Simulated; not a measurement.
# Be8Fe4, r2SCAN: a self-consistent calculation at fixed positions

Program: an electronic-structure code (development build), plane waves with its own PAW datasets. The cell is strained, with displaced atoms. It was generated, and needn't be a real material.

## Input

Lengths are in Å, energies in eV and positions fractional. Keys for the starting density, mixing and convergence are left out.

```yaml
crystal:
  lattice:
    - [4.076816, 0.062749, 0.003205]
    - [-1.984066, 3.586705, -0.019591]
    - [0.005214, -0.033795, 6.720138]
  atoms:
    - { symbol: Be, position: [0.821536, 0.65274, 0.248207] }
    - { symbol: Be, position: [0.168653, 0.824853, 0.749339] }
    - { symbol: Be, position: [0.342776, 0.173828, 0.251934] }
    - { symbol: Be, position: [0.170239, 0.353199, 0.747272] }
    - { symbol: Be, position: [0.833039, 0.170119, 0.245354] }
    - { symbol: Be, position: [0.654219, 0.82751, 0.751478] }
    - { symbol: Be, position: [0.001965, 0.004607, 0.003166] }
    - { symbol: Be, position: [0.996332, 0.005897, 0.501892] }
    - { symbol: Fe, position: [0.330861, 0.673125, 0.06281] }
    - { symbol: Fe, position: [0.670126, 0.335241, 0.564496] }
    - { symbol: Fe, position: [0.332015, 0.661252, 0.436458] }
    - { symbol: Fe, position: [0.675059, 0.329178, 0.933153] }
kpoints:
  mp_grid: { grid: [5, 5, 3], shift: [0.5, 0.5, 0.5] }
magnetization:
  spin_polarized: false
scf:
  occupations: { method: fermi_dirac, width: 0.0182 }
  lower_state_search: "off"
hamiltonian:
  pseudopotentials: { kind: paw }
  xc: r2scan
basis:
  ecutwfc: 500
```

## Result

- Free energy: -18690.0268 eV per cell, -1557.5022 eV per atom (its zero depends on the PAW datasets)
- Energy extrapolated to zero smearing: -18690.0197 eV per cell
- Valence electrons: 80
- k-points at the start of the run: 38
- Spin: not polarised

Electrons near each atom are the smooth valence density's integral over a sphere (radii in Å: Be 1.31, Fe 1.40). The spheres may overlap, only waves up to 11 Å⁻¹ are summed, and the values aren't ionic charges.

| Atom | Electrons |
|---|---|
| Be 1 | 2.74 |
| Be 2 | 2.78 |
| Be 3 | 2.75 |
| Be 4 | 2.78 |
| Be 5 | 2.78 |
| Be 6 | 2.77 |
| Be 7 | 2.70 |
| Be 8 | 2.68 |
| Fe 9 | 16.16 |
| Fe 10 | 16.17 |
| Fe 11 | 16.16 |
| Fe 12 | 16.17 |

Long-wave Fourier components of the smooth valence density, as its integral over the cell times exp(-iG·r), in electrons:

| h k l | d, Å | Re | Im |
|---|---|---|---|
| 0 0 1 | 6.720 | -0.03 | 0.42 |
| 0 1 0 | 3.617 | -22.5 | -0.09 |
| 1 0 0 | 3.598 | -21.5 | 0.32 |
| 1 -1 0 | 3.505 | -23.7 | 0.54 |
| 0 0 2 | 3.360 | 30.2 | 0.19 |
| 0 1 -1 | 3.198 | -13.7 | 0.49 |
| 1 0 -1 | 3.176 | 15.4 | 0.01 |
| 0 1 1 | 3.171 | 15.8 | 0.11 |
| 1 0 1 | 3.167 | -14.6 | 0.12 |
| 1 -1 1 | 3.116 | 13.0 | -0.54 |
| 1 -1 -1 | 3.100 | -15.7 | 0.54 |
| 0 1 -2 | 2.474 | -13.8 | 0.71 |
| 1 0 -2 | 2.460 | -12.6 | -0.20 |
| 1 0 2 | 2.451 | -13.0 | -0.26 |

This state isn't known to be the ground state.
